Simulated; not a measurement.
# Hf2Ru4, r2SCAN0: a self-consistent calculation at fixed positions

Program: an electronic-structure code (development build), plane waves with its own PAW datasets. The cell is a known structure type with other elements put in, at an estimated volume. It was generated, and needn't be a real material.

## Input

Lengths are in Å, energies in eV and positions fractional. Keys for the starting density, mixing and convergence are left out.

```yaml
crystal:
  lattice:
    - [0.0, 3.632196, 3.632196]
    - [3.632196, 0.0, 3.632196]
    - [3.632196, 3.632196, 0.0]
  atoms:
    - { symbol: Hf, position: [0.0, 0.0, 0.0] }
    - { symbol: Hf, position: [0.25, 0.25, 0.25] }
    - { symbol: Ru, position: [0.625, 0.625, 0.625], spin: 2.0 }
    - { symbol: Ru, position: [0.125, 0.625, 0.625], spin: 2.0 }
    - { symbol: Ru, position: [0.625, 0.625, 0.125], spin: 2.0 }
    - { symbol: Ru, position: [0.625, 0.125, 0.625], spin: 2.0 }
kpoints:
  mp_grid: { grid: [3, 3, 3], shift: [0, 0, 0] }
magnetization:
  spin_polarized: true
scf:
  occupations: { method: fermi_dirac }
hamiltonian:
  pseudopotentials: { kind: paw }
  xc: r2scan0
basis:
  ecutwfc: 500
```

## Result

- Free energy: -55016.0367 eV per cell, -9169.3395 eV per atom (its zero depends on the PAW datasets)
- Energy extrapolated to zero smearing: -55016.0298 eV per cell
- Valence electrons: 116
- Spin: collinear
- Total spin moment of the cell: about 3.9 μB

Electrons near each atom are the smooth valence density's integral over a sphere (radii in Å: Hf 1.40, Ru 1.40). The spheres may overlap, only waves up to 11 Å⁻¹ are summed, and the values aren't ionic charges. The spin moments are the program's own, from other spheres that don't overlap.

| Atom | Electrons | Spin moment, μB |
|---|---|---|
| Hf 1 | 23.89 | -0.35 |
| Hf 2 | 23.89 | -0.35 |
| Ru 3 | 15.52 | 1.24 |
| Ru 4 | 15.51 | 1.28 |
| Ru 5 | 15.52 | 1.26 |
| Ru 6 | 15.52 | 1.26 |

Long-wave Fourier components of the smooth valence density, as its integral over the cell times exp(-iG·r), in electrons:

| h k l | d, Å | Re | Im |
|---|---|---|---|
| 0 1 0 | 4.194 | 3.38 | -3.38 |
| 1 0 0 | 4.194 | 3.37 | -3.37 |
| 0 0 1 | 4.194 | 3.38 | -3.38 |
| 1 1 1 | 4.194 | 3.38 | 3.38 |
| 1 -1 0 | 2.568 | 30.9 | 0.00 |
| 0 1 -1 | 2.568 | 30.9 | 0.00 |
| 1 0 -1 | 2.568 | 30.9 | 0.00 |
| 1 1 2 | 2.568 | 30.9 | 0.00 |
| 1 2 1 | 2.568 | 30.9 | 0.00 |
| 2 1 1 | 2.568 | 30.8 | 0.00 |
| 1 -1 1 | 2.190 | 22.7 | -22.7 |
| 1 -1 -1 | 2.190 | 22.7 | 22.7 |
| 0 2 1 | 2.190 | 22.7 | 22.7 |
| 1 1 -1 | 2.190 | 22.7 | -22.7 |

This state isn't known to be the ground state.
